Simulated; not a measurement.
# PtK2Br6, r2SCAN: a self-consistent calculation at fixed positions

Program: an electronic-structure code (development build), plane waves with its own PAW datasets. The cell is strained, with displaced atoms. It was generated, and needn't be a real material.

## Input

Lengths are in Å, energies in eV and positions fractional. Keys for the starting density, mixing and convergence are left out.

```yaml
crystal:
  lattice:
    - [0.053928, 5.23461, 4.725272]
    - [5.167164, -0.068552, 4.847752]
    - [5.092569, 5.282495, 0.006044]
  atoms:
    - { symbol: Pt, position: [0.001043, 0.986509, 0.996137] }
    - { symbol: K, position: [0.252336, 0.25097, 0.252512] }
    - { symbol: K, position: [0.75543, 0.754921, 0.745862] }
    - { symbol: Br, position: [0.78138, 0.224995, 0.242246] }
    - { symbol: Br, position: [0.251621, 0.765534, 0.233127] }
    - { symbol: Br, position: [0.244933, 0.760317, 0.758153] }
    - { symbol: Br, position: [0.756713, 0.232181, 0.775603] }
    - { symbol: Br, position: [0.239079, 0.244042, 0.742074] }
    - { symbol: Br, position: [0.773148, 0.771063, 0.227673] }
kpoints:
  mp_grid: { grid: [3, 3, 3], shift: [0.5, 0.0, 0.0] }
magnetization:
  spin_polarized: false
scf:
  occupations: { method: gaussian, width: 0.0436 }
  lower_state_search: "off"
hamiltonian:
  pseudopotentials: { kind: paw }
  xc: r2scan
basis:
  ecutwfc: 500
```

## Result

- Free energy: -32387.7467 eV per cell, -3598.6385 eV per atom (its zero depends on the PAW datasets)
- Energy extrapolated to zero smearing: -32387.7467 eV per cell
- Valence electrons: 78
- k-points at the start of the run: 14
- Spin: not polarised

Electrons near each atom are the smooth valence density's integral over a sphere (radii in Å: Pt 1.40, K 1.40, Br 1.40). The spheres may overlap, only waves up to 11 Å⁻¹ are summed, and the values aren't ionic charges.

| Atom | Electrons |
|---|---|
| Pt 1 | 17.47 |
| K 2 | 7.80 |
| K 3 | 7.80 |
| Br 4 | 6.13 |
| Br 5 | 6.08 |
| Br 6 | 6.20 |
| Br 7 | 6.12 |
| Br 8 | 6.24 |
| Br 9 | 6.57 |

Long-wave Fourier components of the smooth valence density, as the integral over the cell of the density times exp(-iG·r), in electrons:

| h k l | d, Å | Re | Im |
|---|---|---|---|
| 0 1 0 | 5.932 | 19.0 | 1.29 |
| 1 1 1 | 5.826 | 18.0 | 1.46 |
| 0 0 1 | 5.811 | 17.6 | 0.37 |
| 1 0 0 | 5.736 | 18.1 | -0.30 |
| 1 0 1 | 5.292 | 11.4 | 0.82 |
| 0 1 1 | 5.102 | 11.1 | 1.63 |
| 1 1 0 | 4.781 | 10.6 | 2.01 |
| 1 -1 0 | 3.679 | 16.6 | 0.09 |
| 1 1 2 | 3.666 | 16.3 | 2.88 |
| 0 1 -1 | 3.589 | 16.4 | 1.65 |
| 1 2 1 | 3.535 | 16.1 | 1.58 |
| 2 1 1 | 3.508 | 16.1 | 0.35 |
| 1 0 -1 | 3.444 | 16.0 | 0.83 |
| 1 -1 1 | 3.182 | 10.7 | -0.80 |

This state isn't known to be the ground state.
